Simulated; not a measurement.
# S2F2Tb2, PBE +U: a self-consistent calculation at fixed positions

Program: an electronic-structure code (development build), plane waves with its own PAW datasets. The cell matches entry 1532169 of the Crystallography Open Database, at 1.042 times its volume per atom.

## Input

Lengths are in Å, energies in eV and positions fractional. Keys for the starting density, mixing and convergence are left out.

```yaml
crystal:
  lattice:
    - [3.86305738, 0.0, 0.0]
    - [0.0, 3.86305738, 0.0]
    - [0.0, 0.0, 6.93346916]
  atoms:
    - { symbol: S, position: [0.25, 0.25, 0.6461] }
    - { symbol: S, position: [0.75, 0.75, 0.3539] }
    - { symbol: F, position: [0.75, 0.25, 0.0] }
    - { symbol: F, position: [0.25, 0.75, 0.0] }
    - { symbol: Tb, position: [0.25, 0.25, 0.22887] }
    - { symbol: Tb, position: [0.75, 0.75, 0.77113] }
kpoints:
  mp_grid: { grid: [5, 5, 3], shift: [0.5, 0.5, 0.0] }
magnetization:
  spin_polarized: true
scf:
  occupations: { method: fermi_dirac, width: 0.0456 }
hamiltonian:
  pseudopotentials: { kind: paw }
  xc: pbe
  hubbard: { projectors: atomic, sites: [{ species: Tb, l: f, u_eff: 6.31 }] }
basis:
  ecutwfc: 420
```

## Result

- Free energy: -23319.6458 eV per cell, -3886.6076 eV per atom (its zero depends on the PAW datasets)
- Energy extrapolated to zero smearing: -23319.6458 eV per cell
- Valence electrons: 64
- k-points at the start of the run: 38 (the crystal's symmetry wasn't imposed)
- Spin: collinear
- Total spin moment of the cell: about 12.0 μB

Electrons near each atom are the smooth valence density's integral over a sphere (radii in Å: S 1.32, F 0.96, Tb 1.40). The spheres may overlap, only waves up to 11 Å⁻¹ are summed, and the values aren't ionic charges. The spin moments are the program's own, from other spheres that don't overlap.

| Atom | Electrons | Spin moment, μB |
|---|---|---|
| S 1 | 5.42 | -0.05 |
| S 2 | 5.42 | -0.05 |
| F 3 | 6.72 | -0.01 |
| F 4 | 6.72 | -0.01 |
| Tb 5 | 16.55 | 5.96 |
| Tb 6 | 16.55 | 5.96 |

Long-wave Fourier components of the smooth valence density, as its integral over the cell times exp(-iG·r), in electrons:

| h k l | d, Å | Re | Im |
|---|---|---|---|
| 0 0 1 | 6.934 | 11.4 | 0.00 |
| 0 0 2 | 3.467 | -14.6 | 0.00 |
| 0 1 1 | 3.375 | -19.5 | 0.00 |
| 0 1 -1 | 3.375 | 19.5 | 0.00 |
| 1 0 1 | 3.375 | -19.5 | 0.00 |
| 1 0 -1 | 3.375 | 19.5 | 0.00 |
| 1 1 0 | 2.732 | -15.3 | 0.00 |
| 1 -1 0 | 2.732 | 15.3 | 0.00 |
| 0 1 2 | 2.580 | -9.06 | 0.00 |
| 0 1 -2 | 2.580 | 9.06 | 0.00 |
| 1 0 2 | 2.580 | -9.06 | 0.00 |
| 1 0 -2 | 2.580 | 9.06 | 0.00 |
| 1 1 1 | 2.542 | 9.57 | 0.00 |
| 1 1 -1 | 2.542 | 9.57 | 0.00 |

This state isn't known to be the ground state. An open f shell has many self-consistent states, and a run often ends in a higher one.
